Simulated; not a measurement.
# PtK2Cl6, r2SCAN: a self-consistent calculation at fixed positions

Program: an electronic-structure code (development build), plane waves with its own PAW datasets. The cell is disordered. It was generated, and needn't be a real material.

## Input

Lengths are in Å, energies in eV and positions fractional. Keys for the starting density, mixing and convergence are left out.

```yaml
crystal:
  lattice:
    - [5.753317, -1.321731, 0.76932]
    - [-0.406481, 7.289455, -0.173626]
    - [0.067803, -0.240521, 5.622471]
  atoms:
    - { symbol: Pt, position: [0.555728, 0.582908, 0.880456] }
    - { symbol: K, position: [0.122898, 0.856361, 0.107331] }
    - { symbol: K, position: [0.977737, 0.317313, 0.966159] }
    - { symbol: Cl, position: [0.436354, 0.284041, 0.179845] }
    - { symbol: Cl, position: [0.381609, 0.086143, 0.541416] }
    - { symbol: Cl, position: [0.574247, 0.79703, 0.30743] }
    - { symbol: Cl, position: [0.262617, 0.504351, 0.472455] }
    - { symbol: Cl, position: [0.625228, 0.950521, 0.767801] }
    - { symbol: Cl, position: [0.819706, 0.451895, 0.500899] }
kpoints:
  mp_grid: { grid: [3, 3, 3], shift: [0.5, 0.5, 0.5] }
magnetization:
  spin_polarized: false
scf:
  occupations: { method: fermi_dirac }
  lower_state_search: "off"
hamiltonian:
  pseudopotentials: { kind: paw }
  xc: r2scan
basis:
  ecutwfc: 500
```

## Result

- Free energy: -22126.6182 eV per cell, -2458.5131 eV per atom (its zero depends on the PAW datasets)
- Energy extrapolated to zero smearing: -22126.5225 eV per cell
- Valence electrons: 78
- k-points at the start of the run: 14
- Spin: not polarised

Electrons near each atom are the smooth valence density's integral over a sphere (radii in Å: Pt 1.40, K 1.40, Cl 1.28). The spheres may overlap, only waves up to 11 Å⁻¹ are summed, and the values aren't ionic charges.

| Atom | Electrons |
|---|---|
| Pt 1 | 16.54 |
| K 2 | 7.80 |
| K 3 | 7.82 |
| Cl 4 | 6.15 |
| Cl 5 | 6.12 |
| Cl 6 | 6.12 |
| Cl 7 | 6.11 |
| Cl 8 | 6.12 |
| Cl 9 | 6.11 |

Long-wave Fourier components of the smooth valence density, as the integral over the cell of the density times exp(-iG·r), in electrons:

| h k l | d, Å | Re | Im |
|---|---|---|---|
| 0 1 0 | 7.011 | -12.8 | 3.99 |
| 1 0 0 | 5.663 | -19.0 | 1.27 |
| 0 0 1 | 5.562 | 8.00 | 3.17 |
| 1 -1 0 | 5.143 | 6.80 | 3.44 |
| 0 1 -1 | 4.415 | -2.18 | 8.55 |
| 0 1 1 | 4.302 | -4.14 | -1.58 |
| 1 0 1 | 4.272 | -8.15 | -3.10 |
| 1 -1 1 | 4.080 | 2.99 | 5.40 |
| 1 1 0 | 3.916 | -0.16 | -12.7 |
| 1 0 -1 | 3.721 | 9.42 | 8.96 |
| 1 -1 -1 | 3.531 | 17.0 | -0.70 |
| 0 2 0 | 3.506 | 6.70 | 4.21 |
| 1 -2 0 | 3.427 | -6.49 | -13.9 |
| 1 1 1 | 3.330 | 20.0 | -7.31 |

This state isn't known to be the ground state.
